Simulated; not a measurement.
# BePb4P2, PBE: a self-consistent calculation at fixed positions

Program: an electronic-structure code (development build), plane waves with its own PAW datasets. The cell is a known structure type with other elements put in, then strained and with its atoms displaced. It was generated, and needn't be a real material.

## Input

Lengths are in Å, energies in eV and positions fractional. Keys for the starting density, mixing and convergence are left out.

```yaml
crystal:
  lattice:
    - [2.706245, 4.63455, -0.042299]
    - [-2.695824, 4.628534, -0.000623]
    - [-0.066568, -3.125208, 8.097544]
  atoms:
    - { symbol: Be, position: [0.995133, 0.014247, 0.029167] }
    - { symbol: Pb, position: [0.393612, 0.358992, 0.119741] }
    - { symbol: Pb, position: [0.620891, 0.601728, 0.850322] }
    - { symbol: P, position: [0.129324, 0.109802, 0.234424] }
    - { symbol: P, position: [0.958473, 0.921756, 0.76601] }
    - { symbol: Pb, position: [0.21108, 0.206053, 0.617795] }
    - { symbol: Pb, position: [0.756658, 0.809311, 0.354693] }
kpoints:
  mp_grid: { grid: [4, 4, 3], shift: [0.5, 0.5, 0.5] }
magnetization:
  spin_polarized: false
scf:
  occupations: { method: methfessel_paxton, width: 0.0252 }
  lower_state_search: "off"
hamiltonian:
  pseudopotentials: { kind: paw }
  xc: pbe
basis:
  ecutwfc: 420
```

## Result

- Free energy: -49226.8865 eV per cell, -7032.4124 eV per atom (its zero depends on the PAW datasets)
- Energy extrapolated to zero smearing: -49226.8864 eV per cell
- Valence electrons: 68
- k-points at the start of the run: 24
- Spin: not polarised

Electrons near each atom are the smooth valence density's integral over a sphere (radii in Å: Be 1.31, Pb 1.40, P 1.39). The spheres may overlap, only waves up to 11 Å⁻¹ are summed, and the values aren't ionic charges.

| Atom | Electrons |
|---|---|
| Be 1 | 2.42 |
| Pb 2 | 11.91 |
| Pb 3 | 11.89 |
| P 4 | 4.60 |
| P 5 | 4.24 |
| Pb 6 | 11.84 |
| Pb 7 | 11.87 |

Long-wave Fourier components of the smooth valence density, as its integral over the cell times exp(-iG·r), in electrons:

| h k l | d, Å | Re | Im |
|---|---|---|---|
| 0 0 1 | 8.082 | 2.20 | -0.22 |
| 0 1 0 | 4.585 | -1.66 | -2.80 |
| 1 0 0 | 4.571 | -6.05 | -0.49 |
| 1 1 -1 | 4.557 | -1.55 | -2.05 |
| 1 0 -1 | 4.385 | -12.1 | -1.02 |
| 0 1 -1 | 4.338 | -12.2 | 2.20 |
| 1 1 0 | 4.313 | -12.3 | -1.90 |
| 0 0 2 | 4.041 | -8.61 | -1.09 |
| 0 1 1 | 3.711 | -10.5 | -3.59 |
| 1 1 -2 | 3.697 | -8.86 | 1.59 |
| 1 0 1 | 3.668 | -7.88 | 1.60 |
| 1 0 -2 | 3.395 | 25.8 | -2.80 |
| 0 1 -2 | 3.346 | 25.2 | -3.57 |
| 1 1 1 | 3.334 | 25.5 | 5.52 |

This state isn't known to be the ground state.
